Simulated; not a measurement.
# B2Ti, PBE: a self-consistent calculation at fixed positions

Program: an electronic-structure code (development build), plane waves with its own PAW datasets. The cell is a known structure type with other elements put in, at an estimated volume. It was generated, and needn't be a real material.

## Input

Lengths are in Å, energies in eV and positions fractional. Keys for the starting density, mixing and convergence are left out.

```yaml
crystal:
  lattice:
    - [2.963124, 0.0, 0.0]
    - [-1.481562, 2.566141, 0.0]
    - [0.0, 0.0, 3.12869]
  atoms:
    - { symbol: B, position: [0.3333, 0.6667, 0.5] }
    - { symbol: B, position: [0.6666, 0.3333, 0.5] }
    - { symbol: Ti, position: [0.0, 0.0, 0.0] }
kpoints:
  mp_grid: { grid: [7, 7, 6], shift: [0.0, 0.0, 0.5] }
magnetization:
  spin_polarized: false
scf:
  occupations: { method: gaussian, width: 0.2482 }
  lower_state_search: "off"
hamiltonian:
  pseudopotentials: { kind: paw }
  xc: pbe
basis:
  ecutwfc: 420
```

## Result

- Free energy: -2814.5853 eV per cell, -938.1951 eV per atom (its zero depends on the PAW datasets)
- Energy extrapolated to zero smearing: -2814.5829 eV per cell
- Valence electrons: 18
- k-points at the start of the run: 48
- Spin: not polarised

Electrons near each atom are the smooth valence density's integral over a sphere (radii in Å: B 1.15, Ti 1.40). The spheres may overlap, only waves up to 11 Å⁻¹ are summed, and the values aren't ionic charges.

| Atom | Electrons |
|---|---|
| B 1 | 3.63 |
| B 2 | 3.63 |
| Ti 3 | 11.71 |

Long-wave Fourier components of the smooth valence density, as its integral over the cell times exp(-iG·r), in electrons:

| h k l | d, Å | Re | Im |
|---|---|---|---|
| 0 0 1 | 3.129 | 4.57 | 0.00 |
| 0 1 0 | 2.566 | 5.24 | 0.00 |
| 1 0 0 | 2.566 | 5.24 | 0.00 |
| 1 -1 0 | 2.566 | 5.24 | 0.00 |
| 0 1 1 | 1.984 | 5.29 | 0.00 |
| 0 1 -1 | 1.984 | 5.29 | 0.00 |
| 1 0 1 | 1.984 | 5.29 | 0.00 |
| 1 0 -1 | 1.984 | 5.29 | 0.00 |
| 1 -1 1 | 1.984 | 5.29 | 0.00 |
| 1 -1 -1 | 1.984 | 5.29 | 0.00 |
| 0 0 2 | 1.564 | 3.54 | 0.00 |
| 1 1 0 | 1.482 | 2.96 | 0.00 |
| 1 -2 0 | 1.482 | 2.96 | 0.00 |
| 2 -1 0 | 1.482 | 2.96 | 0.00 |

This state isn't known to be the ground state.
